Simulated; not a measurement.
# C2N2Ag2O2, r2SCAN: a self-consistent calculation at fixed positions

Program: an electronic-structure code (development build), plane waves with its own PAW datasets. The cell is a crystal's, with a point defect. It was generated, and needn't be a real material.

## Input

Lengths are in Å, energies in eV and positions fractional. Keys for the starting density, mixing and convergence are left out.

```yaml
crystal:
  lattice:
    - [5.636841, -0.054962, 0.043852]
    - [-0.06399, 6.156338, 0.140039]
    - [0.027371, 0.075074, 3.379216]
  atoms:
    - { symbol: C, position: [0.793224, 0.252176, 0.225648] }
    - { symbol: "N", position: [0.207634, 0.749861, 0.765663] }
    - { symbol: Ag, position: [0.003554, 0.994781, 0.9874] }
    - { symbol: Ag, position: [0.976806, 0.479368, 0.017589] }
    - { symbol: O, position: [0.383835, 0.256044, 0.435469] }
    - { symbol: O, position: [0.61148, 0.75012, 0.588553] }
    - { symbol: "N", position: [0.57231, 0.222589, 0.345546] }
    - { symbol: C, position: [0.427009, 0.755189, 0.674469] }
kpoints:
  mp_grid: { grid: [3, 3, 5], shift: [0.5, 0.0, 0.0] }
magnetization:
  spin_polarized: false
scf:
  occupations: { method: fermi_dirac }
  lower_state_search: "off"
hamiltonian:
  pseudopotentials: { kind: paw }
  xc: r2scan
basis:
  ecutwfc: 500
```

## Result

- Free energy: -17610.2576 eV per cell, -2201.2822 eV per atom (its zero depends on the PAW datasets)
- Energy extrapolated to zero smearing: -17610.2576 eV per cell
- Valence electrons: 68
- k-points at the start of the run: 23
- Spin: not polarised

Electrons near each atom are the smooth valence density's integral over a sphere (radii in Å: C 1.06, N 1.02, Ag 1.40, O 0.95). The spheres may overlap, only waves up to 11 Å⁻¹ are summed, and the values aren't ionic charges.

| Atom | Electrons |
|---|---|
| C 1 | 4.45 |
| N 2 | 5.29 |
| Ag 3 | 18.09 |
| Ag 4 | 18.30 |
| O 5 | 6.22 |
| O 6 | 6.22 |
| N 7 | 6.20 |
| C 8 | 5.96 |

Long-wave Fourier components of the smooth valence density, as the integral over the cell of the density times exp(-iG·r), in electrons:

| h k l | d, Å | Re | Im |
|---|---|---|---|
| 0 1 0 | 6.151 | 0.78 | -1.57 |
| 1 0 0 | 5.635 | 20.3 | 1.35 |
| 1 -1 0 | 4.199 | -3.70 | -1.75 |
| 1 1 0 | 4.113 | 3.24 | -2.55 |
| 0 0 1 | 3.376 | 16.6 | 0.60 |
| 0 2 0 | 3.075 | 5.26 | 3.62 |
| 0 1 1 | 3.018 | -14.4 | 1.83 |
| 1 0 1 | 2.918 | 37.6 | 1.44 |
| 0 1 -1 | 2.905 | 13.9 | -2.33 |
| 1 0 -1 | 2.875 | 27.5 | 1.44 |
| 2 0 0 | 2.818 | 22.8 | 1.56 |
| 1 -2 0 | 2.723 | 31.7 | -2.14 |
| 1 2 0 | 2.676 | 31.6 | 6.38 |
| 1 1 1 | 2.666 | 9.70 | -1.17 |

This state isn't known to be the ground state.
